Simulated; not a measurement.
# Nd2Bi2, PBE: a self-consistent calculation at fixed positions

Program: an electronic-structure code (development build), plane waves with its own PAW datasets. The cell is strained, with displaced atoms. It was generated, and needn't be a real material.

## Input

Lengths are in Å, energies in eV and positions fractional. Keys for the starting density, mixing and convergence are left out.

```yaml
crystal:
  lattice:
    - [-3.170307, -0.056983, 3.265605]
    - [3.264394, 0.100886, 3.359691]
    - [0.157869, 6.606238, 0.043904]
  atoms:
    - { symbol: Nd, position: [0.995507, 0.007266, 0.991498] }
    - { symbol: Nd, position: [0.492447, 0.484154, 0.504624] }
    - { symbol: Bi, position: [0.005362, 0.990841, 0.49578] }
    - { symbol: Bi, position: [0.489409, 0.492469, 0.019828] }
kpoints:
  mp_grid: { grid: [4, 4, 3], shift: [0.0, 0.0, 0.0] }
magnetization:
  spin_polarized: false
scf:
  occupations: { method: fermi_dirac }
  lower_state_search: "off"
hamiltonian:
  pseudopotentials: { kind: paw }
  xc: pbe
basis:
  ecutwfc: 420
```

## Result

- Free energy: -39455.2924 eV per cell, -9863.8231 eV per atom (its zero depends on the PAW datasets)
- Energy extrapolated to zero smearing: -39454.6174 eV per cell
- Valence electrons: 58
- k-points at the start of the run: 26
- Spin: not polarised

Electrons near each atom are the smooth valence density's integral over a sphere (radii in Å: Nd 1.40, Bi 1.40). The spheres may overlap, only waves up to 11 Å⁻¹ are summed, and the values aren't ionic charges.

| Atom | Electrons |
|---|---|
| Nd 1 | 11.47 |
| Nd 2 | 11.47 |
| Bi 3 | 13.02 |
| Bi 4 | 13.02 |

Long-wave Fourier components of the smooth valence density, as its integral over the cell times exp(-iG·r), in electrons:

| h k l | d, Å | Re | Im |
|---|---|---|---|
| 0 0 1 | 6.600 | -0.11 | -1.01 |
| 0 1 0 | 4.679 | 0.03 | -1.31 |
| 1 0 0 | 4.548 | 0.02 | -1.31 |
| 0 1 1 | 3.898 | -3.06 | 0.60 |
| 1 0 -1 | 3.791 | -2.90 | -0.86 |
| 0 1 -1 | 3.741 | -3.01 | -1.74 |
| 1 0 1 | 3.701 | -3.05 | 1.46 |
| 1 1 0 | 3.311 | 32.0 | 2.15 |
| 0 0 2 | 3.300 | 31.7 | -1.34 |
| 1 -1 0 | 3.214 | 31.0 | -0.46 |
| 1 1 1 | 2.974 | 0.05 | -1.01 |
| 1 -1 -1 | 2.946 | -0.03 | 2.29 |
| 1 1 -1 | 2.945 | -0.14 | 0.28 |
| 1 -1 1 | 2.836 | -0.05 | 0.96 |

This state isn't known to be the ground state.
